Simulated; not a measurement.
# Cl8Li6Co, r2SCAN: a self-consistent calculation at fixed positions

Program: an electronic-structure code (development build), plane waves with its own PAW datasets. The cell is a crystal's, with a point defect. It was generated, and needn't be a real material.

## Input

Lengths are in Å, energies in eV and positions fractional. Keys for the starting density, mixing and convergence are left out.

```yaml
crystal:
  lattice:
    - [0.015162, 5.027151, 5.104641]
    - [5.211577, -0.066277, 5.18608]
    - [5.182511, 5.079525, -0.037212]
  atoms:
    - { symbol: Cl, position: [0.767, 0.245248, 0.2441] }
    - { symbol: Cl, position: [0.243711, 0.754246, 0.250551] }
    - { symbol: Cl, position: [0.2443, 0.749209, 0.763181] }
    - { symbol: Li, position: [0.769029, 0.245961, 0.755013] }
    - { symbol: Cl, position: [0.23242, 0.24196, 0.763777] }
    - { symbol: Cl, position: [0.757466, 0.750296, 0.246673] }
    - { symbol: Cl, position: [0.244394, 0.242874, 0.25007] }
    - { symbol: Cl, position: [0.756076, 0.743283, 0.749594] }
    - { symbol: Li, position: [0.5081, 0.005543, 0.996445] }
    - { symbol: Li, position: [0.495416, 0.003368, 0.512519] }
    - { symbol: Cl, position: [0.99277, 0.507707, 0.489797] }
    - { symbol: Li, position: [0.003669, 0.486571, 0.006314] }
    - { symbol: Li, position: [0.494205, 0.499804, 0.012622] }
    - { symbol: Li, position: [0.010481, 0.99294, 0.500448] }
    - { symbol: Co, position: [0.005953, 0.995515, 0.995573] }
kpoints:
  mp_grid: { grid: [3, 3, 3], shift: [0.5, 0.5, 0.5] }
magnetization:
  spin_polarized: false
scf:
  occupations: { method: fermi_dirac, width: 0.0429 }
  lower_state_search: "off"
hamiltonian:
  pseudopotentials: { kind: paw }
  xc: r2scan
total_charge: 1
basis:
  ecutwfc: 500
```

## Result

- Free energy: -15051.3336 eV per cell, -1003.4222 eV per atom (its zero depends on the PAW datasets)
- Energy extrapolated to zero smearing: -15051.2969 eV per cell
- Valence electrons: 90
- k-points at the start of the run: 14
- Spin: not polarised

Electrons near each atom are the smooth valence density's integral over a sphere (radii in Å: Cl 1.28, Li 1.40, Co 1.39). The spheres may overlap, only waves up to 11 Å⁻¹ are summed, and the values aren't ionic charges.

| Atom | Electrons |
|---|---|
| Cl 1 | 6.20 |
| Cl 2 | 6.24 |
| Cl 3 | 6.21 |
| Li 4 | 2.45 |
| Cl 5 | 6.18 |
| Cl 6 | 6.15 |
| Cl 7 | 6.24 |
| Cl 8 | 6.22 |
| Li 9 | 2.57 |
| Li 10 | 2.54 |
| Cl 11 | 6.15 |
| Li 12 | 2.67 |
| Li 13 | 2.54 |
| Li 14 | 2.60 |
| Co 15 | 16.08 |

Long-wave Fourier components of the smooth valence density, as its integral over the cell times exp(-iG·r), in electrons:

| h k l | d, Å | Re | Im |
|---|---|---|---|
| 0 1 0 | 6.010 | 12.8 | 4.20 |
| 0 0 1 | 5.966 | 13.5 | -3.74 |
| 1 1 1 | 5.907 | 19.4 | -3.22 |
| 1 0 0 | 5.884 | 21.6 | -4.27 |
| 0 1 1 | 5.189 | 10.2 | 0.41 |
| 1 1 0 | 5.163 | 3.88 | -1.65 |
| 1 0 1 | 5.085 | 10.4 | -1.02 |
| 1 2 1 | 3.676 | 4.95 | 0.97 |
| 0 1 -1 | 3.666 | 14.8 | -0.96 |
| 1 0 -1 | 3.644 | 5.18 | -1.16 |
| 1 -1 0 | 3.637 | 9.68 | -1.01 |
| 1 1 2 | 3.627 | 9.66 | 1.53 |
| 2 1 1 | 3.582 | 14.4 | 0.06 |
| 1 2 0 | 3.139 | 12.8 | 2.57 |

This state isn't known to be the ground state.
